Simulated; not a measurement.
# TaN2F6, r2SCAN: a self-consistent calculation at fixed positions

Program: an electronic-structure code (development build), plane waves with its own PAW datasets. The cell is a known structure type with other elements put in, then strained and with its atoms displaced. It was generated, and needn't be a real material.

## Input

Lengths are in Å, energies in eV and positions fractional. Keys for the starting density, mixing and convergence are left out.

```yaml
crystal:
  lattice:
    - [3.128879, 5.319524, 0.045075]
    - [-3.180394, 5.349267, 0.020783]
    - [0.0189, 0.029584, 4.888859]
  atoms:
    - { symbol: Ta, position: [0.992917, 0.967292, 0.009349] }
    - { symbol: "N", position: [0.698026, 0.648562, 0.667221] }
    - { symbol: "N", position: [0.342691, 0.335508, 0.300507] }
    - { symbol: F, position: [0.316592, 0.82481, 0.247817] }
    - { symbol: F, position: [0.840616, 0.289201, 0.223466] }
    - { symbol: F, position: [0.821719, 0.82468, 0.2833] }
    - { symbol: F, position: [0.136881, 0.186071, 0.770249] }
    - { symbol: F, position: [0.168974, 0.655173, 0.79069] }
    - { symbol: F, position: [0.661737, 0.167626, 0.762955] }
kpoints:
  mp_grid: { grid: [4, 4, 4], shift: [0.0, 0.5, 0.5] }
magnetization:
  spin_polarized: false
scf:
  occupations: { method: methfessel_paxton, width: 0.239 }
  lower_state_search: "off"
hamiltonian:
  pseudopotentials: { kind: paw }
  xc: r2scan
basis:
  ecutwfc: 500
```

## Result

- Free energy: -15556.1647 eV per cell, -1728.4627 eV per atom (its zero depends on the PAW datasets)
- Energy extrapolated to zero smearing: -15556.1013 eV per cell
- Valence electrons: 65
- k-points at the start of the run: 32
- Spin: not polarised

Electrons near each atom are the smooth valence density's integral over a sphere (radii in Å: Ta 1.40, N 1.02, F 0.96). The spheres may overlap, only waves up to 11 Å⁻¹ are summed, and the values aren't ionic charges.

| Atom | Electrons |
|---|---|
| Ta 1 | 10.67 |
| N 2 | 3.84 |
| N 3 | 3.85 |
| F 4 | 6.62 |
| F 5 | 6.65 |
| F 6 | 6.61 |
| F 7 | 6.58 |
| F 8 | 6.65 |
| F 9 | 6.60 |

Long-wave Fourier components of the smooth valence density, as its integral over the cell times exp(-iG·r), in electrons:

| h k l | d, Å | Re | Im |
|---|---|---|---|
| 0 1 0 | 5.453 | 11.3 | 0.67 |
| 1 0 0 | 5.408 | 13.7 | 1.18 |
| 1 1 0 | 5.334 | 12.9 | 3.71 |
| 0 0 1 | 4.888 | 8.64 | -0.93 |
| 1 0 1 | 3.650 | 13.1 | -1.56 |
| 0 1 -1 | 3.641 | 2.36 | 1.62 |
| 0 1 1 | 3.639 | 13.3 | -3.16 |
| 1 1 1 | 3.626 | 6.82 | -0.57 |
| 1 0 -1 | 3.603 | 5.81 | -2.86 |
| 1 1 -1 | 3.582 | 14.3 | 3.80 |
| 1 -1 0 | 3.155 | 1.24 | 1.45 |
| 1 2 0 | 3.111 | 1.53 | -0.18 |
| 2 1 0 | 3.085 | 1.37 | -2.35 |
| 0 2 0 | 2.727 | -15.7 | -0.28 |

This state isn't known to be the ground state.
